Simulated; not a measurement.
# Tl4YLi, a composed functional: a self-consistent calculation at fixed positions

Program: an electronic-structure code (development build), plane waves with its own PAW datasets. The cell is a known structure type with other elements put in, at an estimated volume. It was generated, and needn't be a real material.

## Input

Lengths are in Å, energies in eV and positions fractional. Keys for the starting density, mixing and convergence are left out.

```yaml
crystal:
  lattice:
    - [4.883667, 0.0, 0.0]
    - [-2.441834, 4.229382, 0.0]
    - [0.0, 0.0, 7.773955]
  atoms:
    - { symbol: Tl, position: [0.6667, 0.3333, 0.22249] }
    - { symbol: Tl, position: [0.6666, 0.3333, 0.77751] }
    - { symbol: Tl, position: [0.3333, 0.6667, 0.30839] }
    - { symbol: Tl, position: [0.3334, 0.6667, 0.69161] }
    - { symbol: "Y", position: [0.0, 0.0, 0.0] }
    - { symbol: Li, position: [0.0, 0.0, 0.5] }
kpoints:
  mp_grid: { grid: [4, 4, 3], shift: [0.0, 0.0, 0.5] }
magnetization:
  spin_polarized: false
scf:
  occupations: { method: cold, width: 0.1517 }
  lower_state_search: "off"
hamiltonian:
  pseudopotentials: { kind: paw }
  xc: { exchange: r2scan, correlation: pbe }
basis:
  ecutwfc: 500
```

## Result

- Free energy: -49892.1792 eV per cell, -8315.3632 eV per atom (its zero depends on the PAW datasets)
- Energy extrapolated to zero smearing: -49892.1767 eV per cell
- Valence electrons: 66
- k-points at the start of the run: 17
- Spin: not polarised

Electrons near each atom are the smooth valence density's integral over a sphere (radii in Å: Tl 1.40, Y 1.40, Li 1.40). The spheres may overlap, only waves up to 11 Å⁻¹ are summed, and the values aren't ionic charges.

| Atom | Electrons |
|---|---|
| Tl 1 | 11.41 |
| Tl 2 | 11.41 |
| Tl 3 | 11.38 |
| Tl 4 | 11.38 |
| Y 5 | 8.71 |
| Li 6 | 2.38 |

Long-wave Fourier components of the smooth valence density, as its integral over the cell times exp(-iG·r), in electrons:

| h k l | d, Å | Re | Im |
|---|---|---|---|
| 0 0 1 | 7.774 | 2.51 | 0.00 |
| 0 1 0 | 4.229 | -9.34 | -0.01 |
| 1 0 0 | 4.229 | -9.35 | 0.01 |
| 1 -1 0 | 4.229 | -9.35 | -0.01 |
| 0 0 2 | 3.887 | -20.7 | 0.00 |
| 0 1 1 | 3.715 | 5.93 | -7.80 |
| 0 1 -1 | 3.715 | 5.93 | -7.80 |
| 1 0 1 | 3.715 | 5.94 | 7.79 |
| 1 0 -1 | 3.715 | 5.94 | 7.81 |
| 1 -1 1 | 3.715 | 5.94 | -7.79 |
| 1 -1 -1 | 3.715 | 5.94 | -7.81 |
| 0 1 2 | 2.862 | 17.6 | 2.25 |
| 0 1 -2 | 2.862 | 17.6 | 2.25 |
| 1 0 2 | 2.862 | 17.6 | -2.25 |

This state isn't known to be the ground state.
